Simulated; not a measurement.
# Rb2ClI5Pt, PBE: a self-consistent calculation at fixed positions

Program: an electronic-structure code (development build), plane waves with its own PAW datasets. The cell is a crystal's, with a point defect. It was generated, and needn't be a real material.

## Input

Lengths are in Å, energies in eV and positions fractional. Keys for the starting density, mixing and convergence are left out.

```yaml
crystal:
  lattice:
    - [-0.006766, 5.571589, 5.514283]
    - [5.530937, 0.020537, 5.48698]
    - [5.578533, 5.591883, -0.027059]
  atoms:
    - { symbol: Rb, position: [0.244388, 0.245253, 0.258198] }
    - { symbol: Rb, position: [0.753835, 0.745236, 0.753796] }
    - { symbol: Cl, position: [0.240712, 0.24513, 0.752858] }
    - { symbol: I, position: [0.763198, 0.754139, 0.241121] }
    - { symbol: I, position: [0.767094, 0.240992, 0.233716] }
    - { symbol: I, position: [0.233747, 0.755421, 0.771554] }
    - { symbol: I, position: [0.241534, 0.760053, 0.235608] }
    - { symbol: I, position: [0.762732, 0.238192, 0.757515] }
    - { symbol: Pt, position: [0.004862, 0.98946, 0.004509] }
kpoints:
  mp_grid: { grid: [3, 3, 3], shift: [0.5, 0.5, 0.5] }
magnetization:
  spin_polarized: false
scf:
  occupations: { method: cold, width: 0.1187 }
  lower_state_search: "off"
hamiltonian:
  pseudopotentials: { kind: paw }
  xc: pbe
basis:
  ecutwfc: 420
```

## Result

- Free energy: -57709.0593 eV per cell, -6412.1177 eV per atom (its zero depends on the PAW datasets)
- Energy extrapolated to zero smearing: -57709.0593 eV per cell
- Valence electrons: 128
- k-points at the start of the run: 14
- Spin: not polarised

Electrons near each atom are the smooth valence density's integral over a sphere (radii in Å: Rb 1.40, Cl 1.28, I 1.40, Pt 1.40). The spheres may overlap, only waves up to 11 Å⁻¹ are summed, and the values aren't ionic charges.

| Atom | Electrons |
|---|---|
| Rb 1 | 7.44 |
| Rb 2 | 7.44 |
| Cl 3 | 6.11 |
| I 4 | 15.08 |
| I 5 | 15.10 |
| I 6 | 15.12 |
| I 7 | 15.11 |
| I 8 | 15.08 |
| Pt 9 | 16.95 |

Long-wave Fourier components of the smooth valence density, as its integral over the cell times exp(-iG·r), in electrons:

| h k l | d, Å | Re | Im |
|---|---|---|---|
| 0 0 1 | 6.442 | 22.3 | -9.20 |
| 1 0 0 | 6.412 | 23.0 | 8.23 |
| 1 1 1 | 6.401 | 20.7 | 8.89 |
| 0 1 0 | 6.369 | 19.8 | 9.80 |
| 1 0 1 | 5.571 | 21.9 | -1.40 |
| 0 1 1 | 5.558 | 22.0 | 2.11 |
| 1 1 0 | 5.514 | 38.7 | 1.17 |
| 1 1 2 | 3.949 | -7.67 | -0.71 |
| 1 0 -1 | 3.934 | 7.55 | 0.65 |
| 1 -1 0 | 3.920 | -7.86 | -1.30 |
| 2 1 1 | 3.919 | 7.15 | 0.57 |
| 0 1 -1 | 3.919 | 6.93 | 3.89 |
| 1 2 1 | 3.895 | 6.91 | 2.20 |
| 0 1 2 | 3.366 | 8.42 | -6.63 |

This state isn't known to be the ground state.
